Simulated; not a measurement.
# LaS2Rb, r2SCAN: a self-consistent calculation at fixed positions

Program: an electronic-structure code (development build), plane waves with its own PAW datasets. The cell matches entry 4030785 of the Crystallography Open Database, at 1.040 times its volume per atom.

## Input

Lengths are in Å, energies in eV and positions fractional. Keys for the starting density, mixing and convergence are left out.

```yaml
crystal:
  lattice:
    - [4.352842, 0.0, 0.0]
    - [-2.176421, 3.769676, 0.0]
    - [-2.176421, 1.256559, 7.744461]
  atoms:
    - { symbol: La, position: [0.5, 0.5, 0.5] }
    - { symbol: S, position: [0.2337, 0.7663, 0.7011] }
    - { symbol: S, position: [0.7663, 0.2337, 0.2989] }
    - { symbol: Rb, position: [0.0, 0.0, 0.0] }
kpoints:
  mp_grid: { grid: [5, 5, 3], shift: [0.0, 0.0, 0.5] }
magnetization:
  spin_polarized: false
scf:
  occupations: { method: cold, width: 0.2632 }
  lower_state_search: "off"
hamiltonian:
  pseudopotentials: { kind: paw }
  xc: r2scan
basis:
  ecutwfc: 500
```

## Result

- Free energy: -11363.0189 eV per cell, -2840.7547 eV per atom (its zero depends on the PAW datasets)
- Energy extrapolated to zero smearing: -11363.0189 eV per cell
- Valence electrons: 32
- k-points at the start of the run: 24
- Spin: not polarised

Electrons near each atom are the smooth valence density's integral over a sphere (radii in Å: La 1.40, S 1.32, Rb 1.40). The spheres may overlap, only waves up to 11 Å⁻¹ are summed, and the values aren't ionic charges.

| Atom | Electrons |
|---|---|
| La 1 | 8.09 |
| S 2 | 5.35 |
| S 3 | 5.35 |
| Rb 4 | 7.47 |

Long-wave Fourier components of the smooth valence density, as its integral over the cell times exp(-iG·r), in electrons:

| h k l | d, Å | Re | Im |
|---|---|---|---|
| 0 0 1 | 7.745 | -4.66 | 0.00 |
| 0 0 2 | 3.872 | 4.80 | 0.00 |
| 1 0 0 | 3.721 | 0.69 | 0.00 |
| 0 1 0 | 3.721 | 0.69 | 0.00 |
| 1 -1 -1 | 3.721 | 0.69 | 0.00 |
| 1 -1 0 | 3.586 | 3.34 | 0.00 |
| 0 1 1 | 3.586 | 3.34 | 0.00 |
| 1 0 -1 | 3.586 | 3.34 | 0.00 |
| 0 1 -1 | 3.162 | 14.2 | 0.00 |
| 1 -1 -2 | 3.162 | 14.2 | 0.00 |
| 1 0 1 | 3.162 | 14.2 | 0.00 |
| 0 1 2 | 2.928 | 2.75 | 0.00 |
| 1 0 -2 | 2.928 | 2.75 | 0.00 |
| 1 -1 1 | 2.928 | 2.75 | 0.00 |

This state isn't known to be the ground state.
